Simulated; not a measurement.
# Be2, r2SCAN: a self-consistent calculation at fixed positions

Program: an electronic-structure code (development build), plane waves with its own PAW datasets. The cell matches entry 9012030 of the Crystallography Open Database, at 1.028 times its volume per atom.

## Input

Lengths are in Å, energies in eV and positions fractional. Keys for the starting density, mixing and convergence are left out.

```yaml
crystal:
  lattice:
    - [2.35177809, 0.0, 0.0]
    - [-1.17588905, 2.03670039, 0.0]
    - [0.0, 0.0, 3.66362615]
  atoms:
    - { symbol: Be, position: [0.33333, 0.66667, 0.25] }
    - { symbol: Be, position: [0.66666, 0.33333, 0.75] }
kpoints:
  mp_grid: { grid: [9, 9, 5], shift: [0.0, 0.0, 0.0] }
magnetization:
  spin_polarized: false
scf:
  occupations: { method: fermi_dirac }
  lower_state_search: "off"
hamiltonian:
  pseudopotentials: { kind: paw }
  xc: r2scan
basis:
  ecutwfc: 500
```

## Result

- Free energy: -186.6248 eV per cell, -93.3124 eV per atom (its zero depends on the PAW datasets)
- Energy extrapolated to zero smearing: -186.6230 eV per cell
- Valence electrons: 4
- k-points at the start of the run: 36
- Spin: not polarised

Electrons near each atom are the smooth valence density's integral over a sphere (radii in Å: Be 1.31). The spheres may overlap, only waves up to 11 Å⁻¹ are summed, and the values aren't ionic charges.

| Atom | Electrons |
|---|---|
| Be 1 | 2.16 |
| Be 2 | 2.16 |

Long-wave Fourier components of the smooth valence density, as its integral over the cell times exp(-iG·r), in electrons:

| h k l | d, Å | Re | Im |
|---|---|---|---|
| 0 1 0 | 2.037 | -0.08 | 0.00 |
| 1 -1 0 | 2.037 | -0.08 | 0.00 |
| 1 0 0 | 2.037 | -0.08 | 0.00 |
| 0 0 2 | 1.832 | 0.08 | 0.00 |
| 0 1 1 | 1.780 | -0.09 | 0.00 |
| 0 1 -1 | 1.780 | 0.09 | 0.00 |
| 1 -1 1 | 1.780 | -0.09 | 0.00 |
| 1 -1 -1 | 1.780 | 0.09 | 0.00 |
| 1 0 1 | 1.780 | 0.09 | 0.00 |
| 1 0 -1 | 1.780 | -0.09 | 0.00 |
| 0 1 2 | 1.362 | -0.04 | 0.00 |
| 0 1 -2 | 1.362 | -0.04 | 0.00 |
| 1 0 2 | 1.362 | -0.04 | 0.00 |
| 1 0 -2 | 1.362 | -0.04 | 0.00 |

This state isn't known to be the ground state.
